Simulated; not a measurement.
# Eu2Co2As2O2, PBE: a self-consistent calculation at fixed positions

Program: an electronic-structure code (development build), plane waves with its own PAW datasets. The cell is a known structure type with other elements put in, then strained and with its atoms displaced. It was generated, and needn't be a real material.

## Input

Lengths are in Å, energies in eV and positions fractional. Keys for the starting density, mixing and convergence are left out.

```yaml
crystal:
  lattice:
    - [4.120097, 0.007763, -0.003179]
    - [0.007763, 4.127664, -0.005521]
    - [-0.006886, -0.011959, 8.966922]
  atoms:
    - { symbol: Eu, position: [0.256952, 0.25194, 0.146999] }
    - { symbol: Eu, position: [0.745137, 0.764623, 0.867235] }
    - { symbol: Co, position: [0.739875, 0.266243, 0.502963] }
    - { symbol: Co, position: [0.249762, 0.770217, 0.50861] }
    - { symbol: As, position: [0.269175, 0.273755, 0.659997] }
    - { symbol: As, position: [0.75908, 0.742505, 0.359332] }
    - { symbol: O, position: [0.752217, 0.254426, 0.999226] }
    - { symbol: O, position: [0.254977, 0.756833, 0.994969] }
kpoints:
  mp_grid: { grid: [5, 4, 2], shift: [0.0, 0.5, 0.0] }
magnetization:
  spin_polarized: false
scf:
  occupations: { method: fermi_dirac }
  lower_state_search: "off"
hamiltonian:
  pseudopotentials: { kind: paw }
  xc: pbe
basis:
  ecutwfc: 420
```

## Result

- Free energy: -38626.7975 eV per cell, -4828.3497 eV per atom (its zero depends on the PAW datasets)
- Energy extrapolated to zero smearing: -38625.9226 eV per cell
- Valence electrons: 110
- k-points at the start of the run: 20
- Spin: not polarised

Electrons near each atom are the smooth valence density's integral over a sphere (radii in Å: Eu 1.40, Co 1.39, As 1.40, O 0.95). The spheres may overlap, only waves up to 11 Å⁻¹ are summed, and the values aren't ionic charges.

| Atom | Electrons |
|---|---|
| Eu 1 | 14.60 |
| Eu 2 | 14.67 |
| Co 3 | 16.58 |
| Co 4 | 16.56 |
| As 5 | 14.10 |
| As 6 | 14.15 |
| O 7 | 5.60 |
| O 8 | 5.60 |

Long-wave Fourier components of the smooth valence density, as its integral over the cell times exp(-iG·r), in electrons:

| h k l | d, Å | Re | Im |
|---|---|---|---|
| 0 0 1 | 8.967 | -17.7 | 1.54 |
| 0 0 2 | 4.483 | 27.8 | -0.36 |
| 0 1 0 | 4.128 | -0.94 | 0.03 |
| 1 0 0 | 4.120 | -2.64 | 0.05 |
| 0 1 -1 | 3.753 | 1.39 | -0.32 |
| 1 0 -1 | 3.746 | -0.93 | 1.18 |
| 0 1 1 | 3.746 | 1.84 | -0.44 |
| 1 0 1 | 3.742 | 2.07 | -1.89 |
| 0 1 -2 | 3.041 | 38.3 | 2.09 |
| 1 0 -2 | 3.036 | 38.3 | 2.25 |
| 0 1 2 | 3.033 | -36.2 | 5.64 |
| 1 0 2 | 3.031 | -38.9 | 5.83 |
| 0 0 3 | 2.989 | -13.7 | 2.00 |
| 1 1 0 | 2.921 | -4.45 | 1.28 |

This state isn't known to be the ground state.
